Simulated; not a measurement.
# SrSe, PBE: a self-consistent calculation at fixed positions

Program: an electronic-structure code (development build), plane waves with its own PAW datasets. The cell is a known structure type with other elements put in, then strained and with its atoms displaced. It was generated, and needn't be a real material.

## Input

Lengths are in Å, energies in eV and positions fractional. Keys for the starting density, mixing and convergence are left out.

```yaml
crystal:
  lattice:
    - [0.002594, 3.231964, 3.182369]
    - [3.050478, 0.058751, 3.126212]
    - [3.061402, 3.18673, 0.047828]
  atoms:
    - { symbol: Sr, position: [0.001106, 0.043813, 0.952202] }
    - { symbol: Se, position: [0.524811, 0.458139, 0.496916] }
kpoints:
  mp_grid: { grid: [5, 5, 5], shift: [0.0, 0.5, 0.5] }
magnetization:
  spin_polarized: false
scf:
  occupations: { method: fermi_dirac }
  lower_state_search: "off"
hamiltonian:
  pseudopotentials: { kind: paw }
  xc: pbe
basis:
  ecutwfc: 420
```

## Result

- Free energy: -9017.3010 eV per cell, -4508.6505 eV per atom (its zero depends on the PAW datasets)
- Energy extrapolated to zero smearing: -9017.3010 eV per cell
- Valence electrons: 26
- k-points at the start of the run: 63
- Spin: not polarised

Electrons near each atom are the smooth valence density's integral over a sphere (radii in Å: Sr 1.40, Se 1.40). The spheres may overlap, only waves up to 11 Å⁻¹ are summed, and the values aren't ionic charges.

| Atom | Electrons |
|---|---|
| Sr 1 | 8.04 |
| Se 2 | 15.13 |

Long-wave Fourier components of the smooth valence density, as the integral over the cell of the density times exp(-iG·r), in electrons:

| h k l | d, Å | Re | Im |
|---|---|---|---|
| 1 1 1 | 3.643 | -6.55 | -1.45 |
| 1 0 0 | 3.639 | -6.49 | 1.88 |
| 0 0 1 | 3.572 | -6.85 | 1.42 |
| 0 1 0 | 3.556 | -6.38 | -4.68 |
| 1 0 1 | 3.179 | 16.0 | -0.13 |
| 1 1 0 | 3.129 | 15.9 | -0.14 |
| 0 1 1 | 3.055 | 15.4 | 3.22 |
| 2 1 1 | 2.268 | 11.8 | -0.22 |
| 1 1 2 | 2.207 | 11.2 | 2.15 |
| 1 -1 0 | 2.198 | 10.5 | -2.69 |
| 0 1 -1 | 2.194 | 10.6 | 0.49 |
| 1 0 -1 | 2.189 | 11.0 | -2.33 |
| 1 2 1 | 2.183 | 10.5 | 2.48 |
| 2 1 2 | 1.926 | -5.38 | 0.71 |

This state isn't known to be the ground state.
